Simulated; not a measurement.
# Rb2F7Cr, a composed functional: a self-consistent calculation at fixed positions

Program: an electronic-structure code (development build), plane waves with its own PAW datasets. The cell is a known structure type with other elements put in, then strained and with its atoms displaced. It was generated, and needn't be a real material.

## Input

Lengths are in Å, energies in eV and positions fractional. Keys for the starting density, mixing and convergence are left out.

```yaml
crystal:
  lattice:
    - [-0.01789, 4.030535, 4.022648]
    - [4.062907, -0.037783, 4.042542]
    - [4.043973, 4.031495, -0.01885]
  atoms:
    - { symbol: Rb, position: [0.230253, 0.244907, 0.26414] }
    - { symbol: Rb, position: [0.721385, 0.766619, 0.735762] }
    - { symbol: F, position: [0.499567, 0.508769, 0.504035] }
    - { symbol: Cr, position: [0.020081, 0.958287, 0.009371] }
    - { symbol: F, position: [0.767995, 0.214068, 0.251668] }
    - { symbol: F, position: [0.219883, 0.794619, 0.226542] }
    - { symbol: F, position: [0.184535, 0.811299, 0.766623] }
    - { symbol: F, position: [0.797113, 0.215469, 0.773354] }
    - { symbol: F, position: [0.269298, 0.282329, 0.719671] }
    - { symbol: F, position: [0.75855, 0.78362, 0.24498] }
kpoints:
  mp_grid: { grid: [2, 2, 2], shift: [0, 0, 0] }
magnetization:
  spin_polarized: false
scf:
  occupations: { method: fermi_dirac, width: 0.0168 }
hamiltonian:
  pseudopotentials: { kind: paw }
  xc:
    exchange: pbe
    correlation: pbe
    exx: { coeff: 0.2, omega: 0.322 }
basis:
  ecutwfc: 420
```

## Result

The hybrid ran on the mesh above. Its free energy and density were then corrected to a 4×4×4 mesh, by adding the change that a PBE run showed between the two meshes.

- Free energy: -15571.4506 eV per cell, -1557.1451 eV per atom (its zero depends on the PAW datasets)
- Valence electrons: 81
- k-points at the start of the run: 8
- Spin: not polarised

Electrons near each atom are the smooth valence density's integral over a sphere (radii in Å: Rb 1.40, F 0.96, Cr 1.40). The spheres may overlap, only waves up to 11 Å⁻¹ are summed, and the values aren't ionic charges.

| Atom | Electrons |
|---|---|
| Rb 1 | 7.51 |
| Rb 2 | 7.51 |
| F 3 | 6.52 |
| Cr 4 | 15.79 |
| F 5 | 6.71 |
| F 6 | 6.78 |
| F 7 | 6.85 |
| F 8 | 6.74 |
| F 9 | 6.61 |
| F 10 | 6.74 |

Long-wave Fourier components of the smooth valence density, as its integral over the cell times exp(-iG·r), in electrons:

| h k l | d, Å | Re | Im |
|---|---|---|---|
| 0 1 0 | 4.708 | 12.4 | 2.52 |
| 0 0 1 | 4.678 | 5.20 | -0.69 |
| 1 0 0 | 4.677 | 10.3 | -0.88 |
| 1 1 1 | 4.649 | 9.02 | 1.09 |
| 0 1 1 | 4.062 | 18.2 | 2.03 |
| 1 0 1 | 4.050 | 18.4 | -1.79 |
| 1 1 0 | 4.042 | 18.2 | 3.17 |
| 1 -1 0 | 2.881 | 13.5 | -2.06 |
| 0 1 -1 | 2.875 | 11.9 | 5.77 |
| 1 2 1 | 2.865 | 12.3 | 6.32 |
| 1 0 -1 | 2.865 | 12.1 | 0.18 |
| 1 1 2 | 2.855 | 11.6 | 1.09 |
| 2 1 1 | 2.847 | 11.9 | 7.11 |
| 0 2 1 | 2.456 | 0.37 | 5.11 |

This state isn't known to be the ground state.
